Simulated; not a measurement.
# Ru2OsZr3Si3, PBE: a self-consistent calculation at fixed positions

Program: an electronic-structure code (development build), plane waves with its own PAW datasets. The cell is a crystal's, with a point defect. It was generated, and needn't be a real material.

## Input

Lengths are in Å, energies in eV and positions fractional. Keys for the starting density, mixing and convergence are left out.

```yaml
crystal:
  lattice:
    - [3.318811, 5.809483, -0.057876]
    - [-3.36272, 5.834833, 0.001285]
    - [-0.032499, -0.017949, 3.637674]
  atoms:
    - { symbol: Ru, position: [0.239948, 0.767415, 0.020692] }
    - { symbol: Ru, position: [0.751172, 0.99628, 0.989007] }
    - { symbol: Os, position: [0.997226, 0.244638, 0.970764] }
    - { symbol: Zr, position: [0.556406, 0.4244, 0.497946] }
    - { symbol: Zr, position: [0.412963, 0.995234, 0.560163] }
    - { symbol: Zr, position: [0.982018, 0.581707, 0.475827] }
    - { symbol: Si, position: [0.994332, 0.992441, 0.527896] }
    - { symbol: Si, position: [0.336454, 0.336314, 0.007212] }
    - { symbol: Si, position: [0.67407, 0.679802, 0.015034] }
kpoints:
  mp_grid: { grid: [3, 3, 5], shift: [0.0, 0.5, 0.5] }
magnetization:
  spin_polarized: false
scf:
  occupations: { method: fermi_dirac }
  lower_state_search: "off"
hamiltonian:
  pseudopotentials: { kind: paw }
  xc: pbe
basis:
  ecutwfc: 420
```

## Result

- Free energy: -37607.9395 eV per cell, -4178.6599 eV per atom (its zero depends on the PAW datasets)
- Energy extrapolated to zero smearing: -37607.8730 eV per cell
- Valence electrons: 96
- k-points at the start of the run: 23
- Spin: not polarised

Electrons near each atom are the smooth valence density's integral over a sphere (radii in Å: Ru 1.40, Os 1.40, Zr 1.40, Si 1.40). The spheres may overlap, only waves up to 11 Å⁻¹ are summed, and the values aren't ionic charges.

| Atom | Electrons |
|---|---|
| Ru 1 | 15.42 |
| Ru 2 | 15.46 |
| Os 3 | 15.01 |
| Zr 4 | 10.16 |
| Zr 5 | 10.24 |
| Zr 6 | 10.25 |
| Si 7 | 4.23 |
| Si 8 | 3.86 |
| Si 9 | 3.98 |

Long-wave Fourier components of the smooth valence density, as its integral over the cell times exp(-iG·r), in electrons:

| h k l | d, Å | Re | Im |
|---|---|---|---|
| 1 1 0 | 5.822 | 6.62 | -0.25 |
| 0 1 0 | 5.814 | 8.60 | 1.38 |
| 1 0 0 | 5.775 | 6.90 | -0.12 |
| 0 0 1 | 3.637 | 13.6 | 2.89 |
| 1 2 0 | 3.367 | -11.4 | 7.19 |
| 2 1 0 | 3.345 | -15.4 | -11.6 |
| 1 -1 0 | 3.340 | -12.3 | 6.78 |
| 1 0 -1 | 3.106 | 12.8 | 1.24 |
| 1 1 -1 | 3.098 | 9.44 | 2.31 |
| 0 1 1 | 3.098 | 17.5 | 4.60 |
| 1 1 1 | 3.071 | 14.5 | -1.74 |
| 0 1 -1 | 3.069 | 10.6 | -3.58 |
| 1 0 1 | 3.050 | 11.4 | -0.45 |
| 2 2 0 | 2.911 | 3.10 | 0.76 |

This state isn't known to be the ground state.
